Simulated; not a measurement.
# SrCrO3, r2SCAN0: a self-consistent calculation at fixed positions

Program: an electronic-structure code (development build), plane waves with its own PAW datasets. The cell is a known structure type with other elements put in, at an estimated volume. It was generated, and needn't be a real material.

## Input

Lengths are in Å, energies in eV and positions fractional. Keys for the starting density, mixing and convergence are left out.

```yaml
crystal:
  lattice:
    - [3.81484455, 0.0, 0.0]
    - [0.0, 3.81484455, 0.0]
    - [0.0, 0.0, 3.81484455]
  atoms:
    - { symbol: Sr, position: [0.0, 0.0, 0.0], spin: 0.0 }
    - { symbol: Cr, position: [0.5, 0.5, 0.5], spin: 3.0 }
    - { symbol: O, position: [0.5, 0.5, 0.0], spin: 0.0 }
    - { symbol: O, position: [0.0, 0.5, 0.5], spin: 0.0 }
    - { symbol: O, position: [0.5, 0.0, 0.5], spin: 0.0 }
kpoints:
  mp_grid: { grid: [5, 5, 5], shift: [0, 0, 0] }
magnetization:
  spin_polarized: true
scf:
  occupations: { method: fermi_dirac }
hamiltonian:
  pseudopotentials: { kind: paw }
  xc: r2scan0
basis:
  ecutwfc: 500
```

## Result

- Free energy: -8645.4847 eV per cell, -1729.0969 eV per atom (its zero depends on the PAW datasets)
- Energy extrapolated to zero smearing: -8645.4847 eV per cell
- Valence electrons: 42
- k-points at the start of the run: 10
- Spin: collinear
- Total spin moment of the cell: about 2.0 μB

Electrons near each atom are the smooth valence density's integral over a sphere (radii in Å: Sr 1.40, Cr 1.40, O 0.95). The spheres may overlap, only waves up to 11 Å⁻¹ are summed, and the values aren't ionic charges. The spin moments are the program's own, from other spheres that don't overlap.

| Atom | Electrons | Spin moment, μB |
|---|---|---|
| Sr 1 | 8.07 | 0.00 |
| Cr 2 | 14.58 | 1.70 |
| O 3 | 5.81 | 0.01 |
| O 4 | 5.81 | 0.01 |
| O 5 | 5.81 | 0.01 |

Long-wave Fourier components of the smooth valence density, as its integral over the cell times exp(-iG·r), in electrons:

| h k l | d, Å | Re | Im |
|---|---|---|---|
| 0 0 1 | 3.815 | -9.57 | 0.00 |
| 0 1 0 | 3.815 | -9.57 | 0.00 |
| 1 0 0 | 3.815 | -9.57 | 0.00 |
| 0 1 1 | 2.697 | 8.30 | 0.00 |
| 0 1 -1 | 2.697 | 8.22 | 0.00 |
| 1 0 1 | 2.697 | 8.22 | 0.00 |
| 1 0 -1 | 2.697 | 8.30 | 0.00 |
| 1 1 0 | 2.697 | 8.22 | 0.00 |
| 1 -1 0 | 2.697 | 8.30 | 0.00 |
| 1 1 1 | 2.203 | 6.11 | 0.00 |
| 1 1 -1 | 2.203 | 6.11 | 0.00 |
| 1 -1 1 | 2.203 | 6.11 | 0.00 |
| 1 -1 -1 | 2.203 | 6.08 | 0.00 |
| 0 0 2 | 1.907 | 16.7 | 0.00 |

This state isn't known to be the ground state. A hybrid can settle in a wrong state on a partly filled d or f shell, so these values are doubtful.
